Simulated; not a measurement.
# B3SbO6, a composed functional: a self-consistent calculation at fixed positions

Program: an electronic-structure code (development build), plane waves with its own PAW datasets. The cell is a known structure type with other elements put in, at an estimated volume. It was generated, and needn't be a real material.

## Input

Lengths are in Å, energies in eV and positions fractional. Keys for the starting density, mixing and convergence are left out.

```yaml
crystal:
  lattice:
    - [3.523728, 2.472453, 0.0]
    - [3.523728, -2.472453, 0.0]
    - [1.735441, 0.0, -6.207277]
  atoms:
    - { symbol: B, position: [0.709, 0.291, 0.5] }
    - { symbol: B, position: [0.308, 0.196, 0.306] }
    - { symbol: B, position: [0.804, 0.692, 0.694] }
    - { symbol: Sb, position: [0.0, 0.0, 0.0] }
    - { symbol: O, position: [0.395, 0.313, 0.451] }
    - { symbol: O, position: [0.687, 0.605, 0.549] }
    - { symbol: O, position: [0.498, 0.086, 0.124] }
    - { symbol: O, position: [0.914, 0.502, 0.876] }
    - { symbol: O, position: [0.793, 0.023, 0.684] }
    - { symbol: O, position: [0.977, 0.207, 0.316] }
kpoints:
  mp_grid: { grid: [3, 3, 2], shift: [0, 0, 0] }
magnetization:
  spin_polarized: false
scf:
  occupations: { method: cold, width: 0.0125 }
hamiltonian:
  pseudopotentials: { kind: paw }
  xc:
    exchange: pbe
    correlation: pbe
    exx: { coeff: 0.225, omega: 0.122 }
basis:
  ecutwfc: 420
```

## Result

The hybrid ran on the mesh above. Its free energy and density were then corrected to a 5×5×3 mesh, by adding the change that a PBE run showed between the two meshes.

- Free energy: -10366.3948 eV per cell, -1036.6395 eV per atom (its zero depends on the PAW datasets)
- Valence electrons: 60
- k-points at the start of the run: 8
- Spin: not polarised

Electrons near each atom are the smooth valence density's integral over a sphere (radii in Å: B 1.15, Sb 1.40, O 0.95). The spheres may overlap, only waves up to 11 Å⁻¹ are summed, and the values aren't ionic charges.

| Atom | Electrons |
|---|---|
| B 1 | 5.33 |
| B 2 | 5.55 |
| B 3 | 5.55 |
| Sb 4 | 12.89 |
| O 5 | 6.10 |
| O 6 | 6.10 |
| O 7 | 5.93 |
| O 8 | 5.93 |
| O 9 | 6.02 |
| O 10 | 6.02 |

Long-wave Fourier components of the smooth valence density, as the integral over the cell of the density times exp(-iG·r), in electrons:

| h k l | d, Å | Re | Im |
|---|---|---|---|
| 0 0 1 | 6.207 | 1.46 | 0.00 |
| 0 1 0 | 3.997 | 9.66 | -11.4 |
| 1 0 0 | 3.997 | 9.66 | 11.4 |
| 0 1 1 | 3.633 | 2.40 | -1.42 |
| 1 0 1 | 3.633 | 2.40 | 1.42 |
| 1 1 0 | 3.394 | 1.12 | 0.00 |
| 1 1 1 | 3.386 | 2.27 | 0.00 |
| 0 1 -1 | 3.141 | 21.3 | 7.46 |
| 1 0 -1 | 3.141 | 21.3 | -7.46 |
| 0 0 2 | 3.104 | 9.84 | 0.00 |
| 1 1 -1 | 2.688 | 4.93 | 0.00 |
| 1 1 2 | 2.677 | 11.2 | 0.00 |
| 0 1 2 | 2.664 | 5.34 | -7.30 |
| 1 0 2 | 2.664 | 5.34 | 7.30 |

This state isn't known to be the ground state.
